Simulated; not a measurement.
# Th6Ga4, a composed functional: a self-consistent calculation at fixed positions

Program: an electronic-structure code (development build), plane waves with its own PAW datasets. The cell is strained, with displaced atoms. It was generated, and needn't be a real material.

## Input

Lengths are in Å, energies in eV and positions fractional. Keys for the starting density, mixing and convergence are left out.

```yaml
crystal:
  lattice:
    - [7.990049, 0.021056, 0.084812]
    - [0.021056, 8.099817, -0.156759]
    - [0.04478, -0.082769, 4.122496]
  atoms:
    - { symbol: Th, position: [0.999572, 0.003635, 0.986822] }
    - { symbol: Th, position: [0.494367, 0.50342, 0.001665] }
    - { symbol: Ga, position: [0.379979, 0.879311, 0.989009] }
    - { symbol: Ga, position: [0.111176, 0.385281, 0.999871] }
    - { symbol: Ga, position: [0.618203, 0.11344, 0.99956] }
    - { symbol: Ga, position: [0.881323, 0.619265, 0.011456] }
    - { symbol: Th, position: [0.174348, 0.678891, 0.51537] }
    - { symbol: Th, position: [0.326129, 0.171395, 0.492175] }
    - { symbol: Th, position: [0.819972, 0.325294, 0.491491] }
    - { symbol: Th, position: [0.6748, 0.822658, 0.508598] }
kpoints:
  mp_grid: { grid: [3, 3, 5], shift: [0.0, 0.0, 0.0] }
magnetization:
  spin_polarized: false
scf:
  occupations: { method: fermi_dirac }
  lower_state_search: "off"
hamiltonian:
  pseudopotentials: { kind: paw }
  xc: { exchange: rpbe, correlation: none }
basis:
  ecutwfc: 420
```

## Result

- Free energy: -93584.8607 eV per cell, -9358.4861 eV per atom (its zero depends on the PAW datasets)
- Energy extrapolated to zero smearing: -93584.6504 eV per cell
- Valence electrons: 124
- k-points at the start of the run: 23
- Spin: not polarised

Electrons near each atom are the smooth valence density's integral over a sphere (radii in Å: Th 1.40, Ga 1.40). The spheres may overlap, only waves up to 11 Å⁻¹ are summed, and the values aren't ionic charges.

| Atom | Electrons |
|---|---|
| Th 1 | 8.61 |
| Th 2 | 8.61 |
| Ga 3 | 12.27 |
| Ga 4 | 12.24 |
| Ga 5 | 12.25 |
| Ga 6 | 12.25 |
| Th 7 | 8.59 |
| Th 8 | 8.58 |
| Th 9 | 8.59 |
| Th 10 | 8.59 |

Long-wave Fourier components of the smooth valence density, as its integral over the cell times exp(-iG·r), in electrons:

| h k l | d, Å | Re | Im |
|---|---|---|---|
| 0 1 0 | 8.095 | 0.26 | 0.96 |
| 1 0 0 | 7.989 | 0.11 | 0.19 |
| 1 1 0 | 5.703 | -14.9 | -0.55 |
| 1 -1 0 | 5.669 | -16.0 | 0.26 |
| 0 0 1 | 4.119 | 29.8 | 0.77 |
| 0 2 0 | 4.048 | 1.81 | -0.59 |
| 2 0 0 | 3.994 | 1.78 | 0.38 |
| 0 1 -1 | 3.731 | 1.04 | -1.13 |
| 1 0 1 | 3.694 | 1.73 | -0.47 |
| 1 0 -1 | 3.629 | -0.68 | 0.44 |
| 1 2 0 | 3.619 | 11.7 | 0.29 |
| 0 1 1 | 3.614 | -1.33 | 1.83 |
| 1 -2 0 | 3.602 | -11.7 | -0.39 |
| 2 1 0 | 3.590 | -12.5 | -0.99 |

This state isn't known to be the ground state.
